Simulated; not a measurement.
# HOs2Cl6, r2SCAN: a self-consistent calculation at fixed positions

Program: an electronic-structure code (development build), plane waves with its own PAW datasets. The cell is a known structure type with other elements put in, at an estimated volume. It was generated, and needn't be a real material.

## Input

Lengths are in Å, energies in eV and positions fractional. Keys for the starting density, mixing and convergence are left out.

```yaml
crystal:
  lattice:
    - [6.40433815, 0.0, 0.0]
    - [-3.20216907, 5.546325, 0.0]
    - [-3.20216907, 1.84877534, 5.43364731]
  atoms:
    - { symbol: H, position: [0.5, 0.5, 0.5001] }
    - { symbol: Os, position: [0.7657, 0.2343, 0.297] }
    - { symbol: Os, position: [0.2343, 0.7657, 0.703] }
    - { symbol: Cl, position: [0.37217, 0.26833, 0.25641] }
    - { symbol: Cl, position: [0.73167, 0.84743, 0.25641] }
    - { symbol: Cl, position: [0.15257, 0.62783, 0.25641] }
    - { symbol: Cl, position: [0.62783, 0.73167, 0.74359] }
    - { symbol: Cl, position: [0.26833, 0.15257, 0.74359] }
    - { symbol: Cl, position: [0.84743, 0.37217, 0.74359] }
kpoints:
  mp_grid: { grid: [4, 4, 4], shift: [0.0, 0.0, 0.0] }
magnetization:
  spin_polarized: false
scf:
  occupations: { method: fermi_dirac }
  lower_state_search: "off"
hamiltonian:
  pseudopotentials: { kind: paw }
  xc: r2scan
basis:
  ecutwfc: 500
```

## Result

- Free energy: -29304.9716 eV per cell, -3256.1080 eV per atom (its zero depends on the PAW datasets)
- Energy extrapolated to zero smearing: -29304.7574 eV per cell
- Valence electrons: 75
- k-points at the start of the run: 36
- Spin: not polarised

Electrons near each atom are the smooth valence density's integral over a sphere (radii in Å: H 0.66, Os 1.40, Cl 1.28). The spheres may overlap, only waves up to 11 Å⁻¹ are summed, and the values aren't ionic charges.

| Atom | Electrons |
|---|---|
| H 1 | 0.36 |
| Os 2 | 14.17 |
| Os 3 | 14.17 |
| Cl 4 | 6.11 |
| Cl 5 | 6.11 |
| Cl 6 | 6.11 |
| Cl 7 | 6.11 |
| Cl 8 | 6.11 |
| Cl 9 | 6.11 |

Long-wave Fourier components of the smooth valence density, as its integral over the cell times exp(-iG·r), in electrons:

| h k l | d, Å | Re | Im |
|---|---|---|---|
| 0 0 1 | 5.434 | -9.62 | 0.00 |
| 0 1 0 | 5.251 | -0.80 | 0.00 |
| 1 0 0 | 5.251 | -0.80 | 0.00 |
| 1 -1 -1 | 5.251 | -0.82 | 0.00 |
| 0 1 1 | 4.585 | -17.4 | 0.00 |
| 1 0 -1 | 4.585 | -17.4 | 0.00 |
| 1 -1 0 | 4.585 | -17.3 | 0.00 |
| 0 1 -1 | 3.284 | 14.4 | 0.00 |
| 1 0 1 | 3.284 | 14.4 | 0.00 |
| 1 -1 -2 | 3.284 | 14.4 | 0.00 |
| 1 1 0 | 3.202 | 9.74 | 0.00 |
| 1 -2 -1 | 3.202 | 9.74 | 0.00 |
| 2 -1 -1 | 3.202 | 9.74 | 0.00 |
| 0 1 2 | 2.811 | 8.53 | 0.00 |

This state isn't known to be the ground state.
